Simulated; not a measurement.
# Ni5Pr2, a composed functional: a self-consistent calculation at fixed positions

Program: an electronic-structure code (development build), plane waves with its own PAW datasets. The cell is a crystal's, with a point defect. It was generated, and needn't be a real material.

## Input

Lengths are in Å, energies in eV and positions fractional. Keys for the starting density, mixing and convergence are left out.

```yaml
crystal:
  lattice:
    - [8.028347, 0.091019, 0.054575]
    - [0.04551, 3.933164, 0.044689]
    - [0.027287, 0.044689, 4.054249]
  atoms:
    - { symbol: Ni, position: [0.493355, 0.498258, 0.504947] }
    - { symbol: Ni, position: [0.242719, 0.010048, 0.487099] }
    - { symbol: Ni, position: [0.748574, 0.995776, 0.508174] }
    - { symbol: Ni, position: [0.252443, 0.497352, 0.973935] }
    - { symbol: Ni, position: [0.750239, 0.504622, 0.990463] }
    - { symbol: Pr, position: [0.01232, 0.007635, 0.999888] }
    - { symbol: Pr, position: [0.501082, 0.008769, 0.007117] }
kpoints:
  mp_grid: { grid: [3, 5, 5], shift: [0.0, 0.5, 0.5] }
magnetization:
  spin_polarized: false
scf:
  occupations: { method: fermi_dirac }
  lower_state_search: "off"
hamiltonian:
  pseudopotentials: { kind: paw }
  xc:
    exchange: { pbe: { weight: 1.0, kappa: 0.758, mu: 0.2465 } }
    correlation: pbesol
basis:
  ecutwfc: 420
```

## Result

- Free energy: -43218.1518 eV per cell, -6174.0217 eV per atom (its zero depends on the PAW datasets)
- Energy extrapolated to zero smearing: -43217.7510 eV per cell
- Valence electrons: 116
- k-points at the start of the run: 38
- Spin: not polarised

Electrons near each atom are the smooth valence density's integral over a sphere (radii in Å: Ni 1.38, Pr 1.40). The spheres may overlap, only waves up to 11 Å⁻¹ are summed, and the values aren't ionic charges.

| Atom | Electrons |
|---|---|
| Ni 1 | 17.45 |
| Ni 2 | 17.43 |
| Ni 3 | 17.36 |
| Ni 4 | 17.49 |
| Ni 5 | 17.39 |
| Pr 6 | 10.52 |
| Pr 7 | 10.58 |

Long-wave Fourier components of the smooth valence density, as its integral over the cell times exp(-iG·r), in electrons:

| h k l | d, Å | Re | Im |
|---|---|---|---|
| 1 0 0 | 8.026 | -16.9 | -1.49 |
| 0 0 1 | 4.053 | 0.29 | 3.09 |
| 2 0 0 | 4.013 | -30.3 | -1.22 |
| 0 1 0 | 3.932 | 0.11 | -1.33 |
| 1 0 1 | 3.637 | 13.5 | 0.00 |
| 1 0 -1 | 3.599 | 14.3 | 0.48 |
| 1 1 0 | 3.563 | 13.3 | 0.34 |
| 1 -1 0 | 3.500 | 17.2 | -0.01 |
| 2 0 1 | 2.871 | -3.01 | -2.48 |
| 0 1 1 | 2.854 | -29.2 | -3.73 |
| 2 1 0 | 2.841 | -3.02 | -4.24 |
| 2 0 -1 | 2.833 | -2.74 | 2.28 |
| 0 1 -1 | 2.791 | -28.9 | 4.20 |
| 2 -1 0 | 2.777 | -3.03 | -3.48 |

This state isn't known to be the ground state.
